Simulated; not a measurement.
# Os2P4, PBE: a self-consistent calculation at fixed positions

Program: an electronic-structure code (development build), plane waves with its own PAW datasets. The cell is a known structure type with other elements put in, then strained and with its atoms displaced. It was generated, and needn't be a real material.

## Input

Lengths are in Å, energies in eV and positions fractional. Keys for the starting density, mixing and convergence are left out.

```yaml
crystal:
  lattice:
    - [5.191246, -0.04303, 0.005571]
    - [-0.049149, 5.907404, -0.010723]
    - [0.003085, -0.0052, 2.804377]
  atoms:
    - { symbol: Os, position: [0.999745, 0.007618, 0.998381], spin: 2, spin_axis: [0.68671, -0.6346, 0.35457] }
    - { symbol: Os, position: [0.500842, 0.514329, 0.497071], spin: 2, spin_axis: [-0.72131, -0.52938, -0.44661] }
    - { symbol: P, position: [0.173801, 0.374622, 0.983036] }
    - { symbol: P, position: [0.824325, 0.640637, 0.023267] }
    - { symbol: P, position: [0.664201, 0.124572, 0.476108] }
    - { symbol: P, position: [0.331172, 0.866502, 0.512495] }
kpoints:
  mp_grid: { grid: [4, 3, 6], shift: [0.0, 0.0, 0.0] }
magnetization:
  noncollinear: true
  spin_orbit: false
scf:
  occupations: { method: gaussian, width: 0.2573 }
hamiltonian:
  pseudopotentials: { kind: paw }
  xc: pbe
basis:
  ecutwfc: 420
```

## Result

- Free energy: -25794.4416 eV per cell, -4299.0736 eV per atom (its zero depends on the PAW datasets)
- Energy extrapolated to zero smearing: -25794.4408 eV per cell
- Valence electrons: 52
- k-points at the start of the run: 38
- Spin: spinor wavefunctions, with every site's spin moment under 0.01 μB

Electrons near each atom are the smooth valence density's integral over a sphere (radii in Å: Os 1.40, P 1.39). The spheres may overlap, only waves up to 11 Å⁻¹ are summed, and the values aren't ionic charges.

| Atom | Electrons |
|---|---|
| Os 1 | 15.46 |
| Os 2 | 15.55 |
| P 3 | 5.06 |
| P 4 | 5.15 |
| P 5 | 5.02 |
| P 6 | 5.13 |

Long-wave Fourier components of the smooth valence density, as the integral over the cell of the density times exp(-iG·r), in electrons:

| h k l | d, Å | Re | Im |
|---|---|---|---|
| 0 1 0 | 5.907 | 0.17 | 0.97 |
| 1 0 0 | 5.191 | -0.31 | 0.07 |
| 1 -1 0 | 3.932 | 19.3 | 1.71 |
| 1 1 0 | 3.867 | 18.8 | -1.32 |
| 0 2 0 | 2.953 | 17.1 | -2.46 |
| 0 0 1 | 2.804 | 0.00 | -0.24 |
| 2 0 0 | 2.595 | 12.7 | -0.08 |
| 1 -2 0 | 2.586 | -3.93 | -0.74 |
| 1 2 0 | 2.549 | 3.82 | 0.69 |
| 0 1 -1 | 2.537 | 11.9 | -1.20 |
| 0 1 1 | 2.530 | 11.9 | -0.84 |
| 1 0 1 | 2.470 | 17.0 | 0.23 |
| 1 0 -1 | 2.465 | 16.1 | -0.23 |
| 2 -1 0 | 2.391 | 2.31 | -0.10 |

This state isn't known to be the ground state.
